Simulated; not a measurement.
# H4I6O2K2, a composed functional: a self-consistent calculation at fixed positions

Program: an electronic-structure code (development build), plane waves with its own PAW datasets. The cell is a known structure type with other elements put in, at an estimated volume, with no exact symmetry. It was generated, and needn't be a real material.

## Input

Lengths are in Å, energies in eV and positions fractional. Keys for the starting density, mixing and convergence are left out.

```yaml
crystal:
  lattice:
    - [4.59493301, 0.213804, -0.07465043]
    - [0.4640503, 10.02948898, -0.00579773]
    - [0.17456924, 0.00962086, 8.70176659]
  atoms:
    - { symbol: H, position: [0.387718, 0.787852, 0.37274] }
    - { symbol: H, position: [0.884716, 0.208727, 0.872515] }
    - { symbol: H, position: [0.374293, 0.652174, 0.336499] }
    - { symbol: H, position: [0.876421, 0.351394, 0.838083] }
    - { symbol: I, position: [0.390297, 0.02897, 0.999614] }
    - { symbol: I, position: [0.888173, 0.968749, 0.502677] }
    - { symbol: O, position: [0.397888, 0.732456, 0.297016] }
    - { symbol: O, position: [0.895867, 0.265686, 0.787288] }
    - { symbol: I, position: [0.922981, 0.45605, 0.405309] }
    - { symbol: I, position: [0.424829, 0.547799, 0.906887] }
    - { symbol: K, position: [0.897013, 0.763264, 0.121234] }
    - { symbol: K, position: [0.398508, 0.236075, 0.624908] }
    - { symbol: I, position: [0.166626, 0.240279, 0.201791] }
    - { symbol: I, position: [0.662022, 0.758749, 0.701956] }
kpoints:
  mp_grid: { grid: [4, 2, 2], shift: [0.0, 0.0, 0.5] }
magnetization:
  spin_polarized: false
scf:
  occupations: { method: fermi_dirac }
  lower_state_search: "off"
hamiltonian:
  pseudopotentials: { kind: paw }
  xc: { exchange: pbe, correlation: pbe }
basis:
  ecutwfc: 420
```

## Result

- Free energy: -49357.8746 eV per cell, -3525.5625 eV per atom (its zero depends on the PAW datasets)
- Energy extrapolated to zero smearing: -49357.8743 eV per cell
- Valence electrons: 136
- k-points at the start of the run: 8
- Spin: not polarised

Electrons near each atom are the smooth valence density's integral over a sphere (radii in Å: H 0.66, I 1.40, O 0.95, K 1.40). The spheres may overlap, only waves up to 11 Å⁻¹ are summed, and the values aren't ionic charges.

| Atom | Electrons |
|---|---|
| H 1 | 1.38 |
| H 2 | 1.13 |
| H 3 | 1.27 |
| H 4 | 1.06 |
| I 5 | 15.08 |
| I 6 | 15.05 |
| O 7 | 6.17 |
| O 8 | 6.02 |
| I 9 | 15.08 |
| I 10 | 15.05 |
| K 11 | 7.82 |
| K 12 | 7.82 |
| I 13 | 15.00 |
| I 14 | 14.96 |

Long-wave Fourier components of the smooth valence density, as its integral over the cell times exp(-iG·r), in electrons:

| h k l | d, Å | Re | Im |
|---|---|---|---|
| 0 1 0 | 9.997 | 2.18 | 0.62 |
| 0 0 1 | 8.704 | -0.11 | 0.40 |
| 0 1 1 | 6.568 | -9.31 | -0.85 |
| 0 1 -1 | 6.561 | 9.58 | -1.79 |
| 0 2 0 | 4.998 | -4.65 | -0.56 |
| 1 0 0 | 4.581 | -0.61 | 0.18 |
| 0 0 2 | 4.352 | 4.98 | 3.81 |
| 0 2 1 | 4.337 | 3.85 | -20.0 |
| 0 2 -1 | 4.332 | -3.61 | -19.6 |
| 1 1 0 | 4.319 | -21.5 | -15.9 |
| 1 0 1 | 4.060 | -39.6 | -45.7 |
| 1 0 -1 | 4.047 | -7.18 | -2.05 |
| 1 -1 0 | 4.026 | 20.4 | 15.1 |
| 0 1 2 | 3.992 | 14.6 | -24.1 |

This state isn't known to be the ground state.
